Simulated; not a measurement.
# B2O6Li2Cd2, r2SCAN: a self-consistent calculation at fixed positions

Program: an electronic-structure code (development build), plane waves with its own PAW datasets. The cell is strained, with displaced atoms. It was generated, and needn't be a real material.

## Input

Lengths are in Å, energies in eV and positions fractional. Keys for the starting density, mixing and convergence are left out.

```yaml
crystal:
  lattice:
    - [1.998496, 4.116649, 2.673574]
    - [6.22178, -0.047324, 0.018428]
    - [-0.050424, 0.127855, -5.327151]
  atoms:
    - { symbol: B, position: [0.190543, 0.739672, 0.931269] }
    - { symbol: B, position: [0.807251, 0.263643, 0.073871] }
    - { symbol: O, position: [0.367172, 0.817645, 0.849949] }
    - { symbol: O, position: [0.626238, 0.181894, 0.135088] }
    - { symbol: O, position: [0.269482, 0.701968, 0.22813] }
    - { symbol: O, position: [0.73073, 0.301642, 0.782563] }
    - { symbol: Li, position: [0.427168, 0.333964, 0.365652] }
    - { symbol: Li, position: [0.57284, 0.664493, 0.63991] }
    - { symbol: Cd, position: [0.16071, 0.231865, 0.738116] }
    - { symbol: Cd, position: [0.848552, 0.765098, 0.260352] }
    - { symbol: O, position: [0.050298, 0.3199, 0.289887] }
    - { symbol: O, position: [0.958588, 0.683398, 0.714635] }
kpoints:
  mp_grid: { grid: [4, 3, 4], shift: [0.5, 0.0, 0.0] }
magnetization:
  spin_polarized: false
scf:
  occupations: { method: gaussian, width: 0.0271 }
  lower_state_search: "off"
hamiltonian:
  pseudopotentials: { kind: paw }
  xc: r2scan
basis:
  ecutwfc: 500
```

## Result

- Free energy: -20681.1213 eV per cell, -1723.4268 eV per atom (its zero depends on the PAW datasets)
- Energy extrapolated to zero smearing: -20681.1213 eV per cell
- Valence electrons: 88
- k-points at the start of the run: 24
- Spin: not polarised

Electrons near each atom are the smooth valence density's integral over a sphere (radii in Å: B 1.15, O 0.95, Li 1.40, Cd 1.40). The spheres may overlap, only waves up to 11 Å⁻¹ are summed, and the values aren't ionic charges.

| Atom | Electrons |
|---|---|
| B 1 | 4.94 |
| B 2 | 5.01 |
| O 3 | 5.83 |
| O 4 | 5.86 |
| O 5 | 5.85 |
| O 6 | 5.86 |
| Li 7 | 3.59 |
| Li 8 | 3.63 |
| Cd 9 | 18.64 |
| Cd 10 | 18.63 |
| O 11 | 5.86 |
| O 12 | 5.88 |

Long-wave Fourier components of the smooth valence density, as its integral over the cell times exp(-iG·r), in electrons:

| h k l | d, Å | Re | Im |
|---|---|---|---|
| 0 1 0 | 5.646 | -2.71 | 0.13 |
| 0 0 1 | 4.544 | 4.14 | 0.30 |
| 1 0 -1 | 4.451 | -24.2 | 1.65 |
| 1 1 0 | 4.355 | -13.7 | 0.70 |
| 1 0 0 | 4.194 | 16.6 | -0.94 |
| 1 1 -1 | 3.994 | -14.5 | 0.30 |
| 0 1 1 | 3.970 | 24.0 | 0.05 |
| 0 1 -1 | 3.225 | -14.3 | -0.63 |
| 1 -1 -1 | 3.147 | -9.03 | -0.69 |
| 1 2 0 | 2.997 | -16.3 | 0.73 |
| 1 -1 0 | 2.843 | 6.42 | -1.16 |
| 0 2 0 | 2.823 | -47.7 | -0.20 |
| 1 2 -1 | 2.695 | 8.53 | -0.26 |
| 1 1 1 | 2.676 | 26.9 | 0.38 |

This state isn't known to be the ground state.
